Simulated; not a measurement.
# Ir2As2, r2SCAN: a self-consistent calculation at fixed positions

Program: an electronic-structure code (development build), plane waves with its own PAW datasets. The cell is a known structure type with other elements put in, at an estimated volume. It was generated, and needn't be a real material.

## Input

Lengths are in Å, energies in eV and positions fractional. Keys for the starting density, mixing and convergence are left out.

```yaml
crystal:
  lattice:
    - [5.38493457, 2.69246728, 2.69246728]
    - [2.69246728, 5.38493457, 2.69246728]
    - [2.69246728, 2.69246728, 5.38493457]
  atoms:
    - { symbol: Ir, position: [0.0, 0.0, 0.0], spin: 4.0 }
    - { symbol: Ir, position: [0.5, 0.5, 0.5], spin: 4.0 }
    - { symbol: As, position: [0.25, 0.25, 0.25] }
    - { symbol: As, position: [0.75, 0.75, 0.75] }
kpoints:
  mp_grid: { grid: [6, 6, 6], shift: [0.0, 0.0, 0.0] }
magnetization:
  spin_polarized: true
scf:
  occupations: { method: fermi_dirac }
hamiltonian:
  pseudopotentials: { kind: paw }
  xc: r2scan
basis:
  ecutwfc: 500
```

## Result

- Free energy: -33624.7323 eV per cell, -8406.1831 eV per atom (its zero depends on the PAW datasets)
- Energy extrapolated to zero smearing: -33624.6908 eV per cell
- Valence electrons: 64
- k-points at the start of the run: 32
- Spin: collinear, with every site's spin moment under 0.01 μB

Electrons near each atom are the smooth valence density's integral over a sphere (radii in Å: Ir 1.40, As 1.40). The spheres may overlap, only waves up to 11 Å⁻¹ are summed, and the values aren't ionic charges.

| Atom | Electrons |
|---|---|
| Ir 1 | 15.81 |
| Ir 2 | 15.81 |
| As 3 | 14.00 |
| As 4 | 14.00 |

Long-wave Fourier components of the smooth valence density, as its integral over the cell times exp(-iG·r), in electrons:

| h k l | d, Å | Re | Im |
|---|---|---|---|
| 1 1 0 | 3.109 | 0.22 | 0.00 |
| 0 1 1 | 3.109 | 0.22 | 0.00 |
| 1 0 1 | 3.109 | 0.22 | 0.00 |
| 2 2 2 | 3.109 | 0.21 | 0.00 |
| 2 1 1 | 2.692 | 36.1 | 0.00 |
| 1 1 2 | 2.692 | 36.1 | 0.00 |
| 1 2 1 | 2.692 | 36.1 | 0.00 |
| 0 1 -1 | 1.904 | 24.0 | 0.00 |
| 1 0 -1 | 1.904 | 24.0 | 0.00 |
| 1 -1 0 | 1.904 | 24.0 | 0.00 |
| 3 3 2 | 1.904 | 24.0 | 0.00 |
| 2 3 3 | 1.904 | 24.0 | 0.00 |
| 3 2 3 | 1.904 | 24.0 | 0.00 |
| 2 0 0 | 1.624 | -4.08 | 0.00 |

This state isn't known to be the ground state.
